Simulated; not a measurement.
# Mn2S2, a composed functional: a self-consistent calculation at fixed positions

Program: an electronic-structure code (development build), plane waves with its own PAW datasets. The cell is a known structure type with other elements put in, at an estimated volume. It was generated, and needn't be a real material.

## Input

Lengths are in Å, energies in eV and positions fractional. Keys for the starting density, mixing and convergence are left out.

```yaml
crystal:
  lattice:
    - [3.291793, 0.0, 0.0]
    - [-1.645896, 2.85078, 0.0]
    - [0.0, 0.0, 6.443994]
  atoms:
    - { symbol: Mn, position: [0.3333, 0.6667, 0.25] }
    - { symbol: Mn, position: [0.6666, 0.3333, 0.75] }
    - { symbol: S, position: [0.0, 0.0, 0.0] }
    - { symbol: S, position: [0.0, 0.0, 0.5] }
kpoints:
  mp_grid: { grid: [6, 6, 3], shift: [0.0, 0.0, 0.5] }
magnetization:
  spin_polarized: false
scf:
  occupations: { method: methfessel_paxton, width: 0.025 }
  lower_state_search: "off"
hamiltonian:
  pseudopotentials: { kind: paw }
  xc: { exchange: { b88: 0.74, rpbe: 0.26 }, correlation: lyp }
basis:
  ecutwfc: 420
```

## Result

- Free energy: -9623.3191 eV per cell, -2405.8298 eV per atom (its zero depends on the PAW datasets)
- Energy extrapolated to zero smearing: -9623.3186 eV per cell
- Valence electrons: 42
- k-points at the start of the run: 26
- Spin: not polarised

Electrons near each atom are the smooth valence density's integral over a sphere (radii in Å: Mn 1.40, S 1.32). The spheres may overlap, only waves up to 11 Å⁻¹ are summed, and the values aren't ionic charges.

| Atom | Electrons |
|---|---|
| Mn 1 | 14.41 |
| Mn 2 | 14.41 |
| S 3 | 5.45 |
| S 4 | 5.45 |

Long-wave Fourier components of the smooth valence density, as its integral over the cell times exp(-iG·r), in electrons:

| h k l | d, Å | Re | Im |
|---|---|---|---|
| 0 0 2 | 3.222 | -15.8 | 0.00 |
| 0 1 0 | 2.851 | -5.31 | 0.00 |
| 1 0 0 | 2.851 | -5.32 | 0.00 |
| 1 -1 0 | 2.851 | -5.32 | 0.00 |
| 0 1 1 | 2.607 | 16.4 | 0.00 |
| 0 1 -1 | 2.607 | -16.4 | 0.00 |
| 1 0 1 | 2.607 | -16.4 | -0.01 |
| 1 0 -1 | 2.607 | 16.4 | 0.01 |
| 1 -1 1 | 2.607 | 16.4 | 0.01 |
| 1 -1 -1 | 2.607 | -16.4 | -0.01 |
| 0 1 2 | 2.135 | 10.2 | 0.00 |
| 0 1 -2 | 2.135 | 10.2 | 0.00 |
| 1 0 2 | 2.135 | 10.2 | 0.00 |
| 1 0 -2 | 2.135 | 10.2 | 0.00 |

This state isn't known to be the ground state.
